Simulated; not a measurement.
# Rb3Te2O8H, LDA: a self-consistent calculation at fixed positions

Program: an electronic-structure code (development build), plane waves with its own PAW datasets. The cell is a known structure type with other elements put in, then strained and with its atoms displaced. It was generated, and needn't be a real material.

## Input

Lengths are in Å, energies in eV and positions fractional. Keys for the starting density, mixing and convergence are left out.

```yaml
crystal:
  lattice:
    - [5.426645, 3.183479, -0.000909]
    - [5.47205, -3.260952, 0.034498]
    - [3.204379, 0.020361, -7.886152]
  atoms:
    - { symbol: Rb, position: [0.010119, 0.989652, 0.019683] }
    - { symbol: Rb, position: [0.221222, 0.190631, 0.39741] }
    - { symbol: Rb, position: [0.798577, 0.816204, 0.611545] }
    - { symbol: Te, position: [0.43149, 0.42103, 0.75768] }
    - { symbol: Te, position: [0.559882, 0.571367, 0.240296] }
    - { symbol: O, position: [0.689909, 0.266616, 0.299415] }
    - { symbol: O, position: [0.701713, 0.305468, 0.698892] }
    - { symbol: O, position: [0.298715, 0.713927, 0.69263] }
    - { symbol: O, position: [0.253415, 0.691548, 0.314539] }
    - { symbol: O, position: [0.382691, 0.391158, 0.970016] }
    - { symbol: O, position: [0.620571, 0.615589, 0.026214] }
    - { symbol: O, position: [0.270789, 0.307953, 0.728489] }
    - { symbol: O, position: [0.714089, 0.696498, 0.271045] }
    - { symbol: H, position: [0.486121, 0.502921, 0.995963] }
kpoints:
  mp_grid: { grid: [4, 4, 3], shift: [0.0, 0.0, 0.5] }
magnetization:
  spin_polarized: false
scf:
  occupations: { method: fermi_dirac, width: 0.0355 }
  lower_state_search: "off"
hamiltonian:
  pseudopotentials: { kind: paw }
  xc: lda
basis:
  ecutwfc: 420
```

## Result

- Free energy: -27611.1615 eV per cell, -1972.2258 eV per atom (its zero depends on the PAW datasets)
- Energy extrapolated to zero smearing: -27611.1615 eV per cell
- Valence electrons: 108
- k-points at the start of the run: 26
- Spin: not polarised

Electrons near each atom are the smooth valence density's integral over a sphere (radii in Å: Rb 1.40, Te 1.40, O 0.95, H 0.66). The spheres may overlap, only waves up to 11 Å⁻¹ are summed, and the values aren't ionic charges.

| Atom | Electrons |
|---|---|
| Rb 1 | 7.42 |
| Rb 2 | 7.42 |
| Rb 3 | 7.42 |
| Te 4 | 18.83 |
| Te 5 | 17.44 |
| O 6 | 5.85 |
| O 7 | 6.31 |
| O 8 | 5.95 |
| O 9 | 5.85 |
| O 10 | 5.91 |
| O 11 | 5.86 |
| O 12 | 5.97 |
| O 13 | 5.89 |
| H 14 | 0.61 |

Long-wave Fourier components of the smooth valence density, as its integral over the cell times exp(-iG·r), in electrons:

| h k l | d, Å | Re | Im |
|---|---|---|---|
| 0 0 1 | 7.896 | -0.14 | -0.36 |
| 0 1 0 | 5.476 | -29.9 | -0.09 |
| 1 0 0 | 5.392 | -30.0 | -1.76 |
| 1 1 1 | 5.237 | -16.3 | -2.74 |
| 1 1 0 | 5.054 | 26.2 | 4.08 |
| 0 1 1 | 4.972 | 9.70 | -0.79 |
| 1 0 1 | 4.960 | 10.0 | 0.24 |
| 0 1 -1 | 4.141 | -19.3 | 1.34 |
| 1 0 -1 | 4.075 | -17.2 | 1.46 |
| 0 0 2 | 3.948 | -29.9 | -1.34 |
| 1 1 2 | 3.897 | -15.8 | -4.47 |
| 1 1 -1 | 3.678 | 31.8 | -0.51 |
| 1 0 2 | 3.558 | 33.2 | -1.93 |
| 0 1 2 | 3.544 | 33.3 | 0.13 |

This state isn't known to be the ground state.
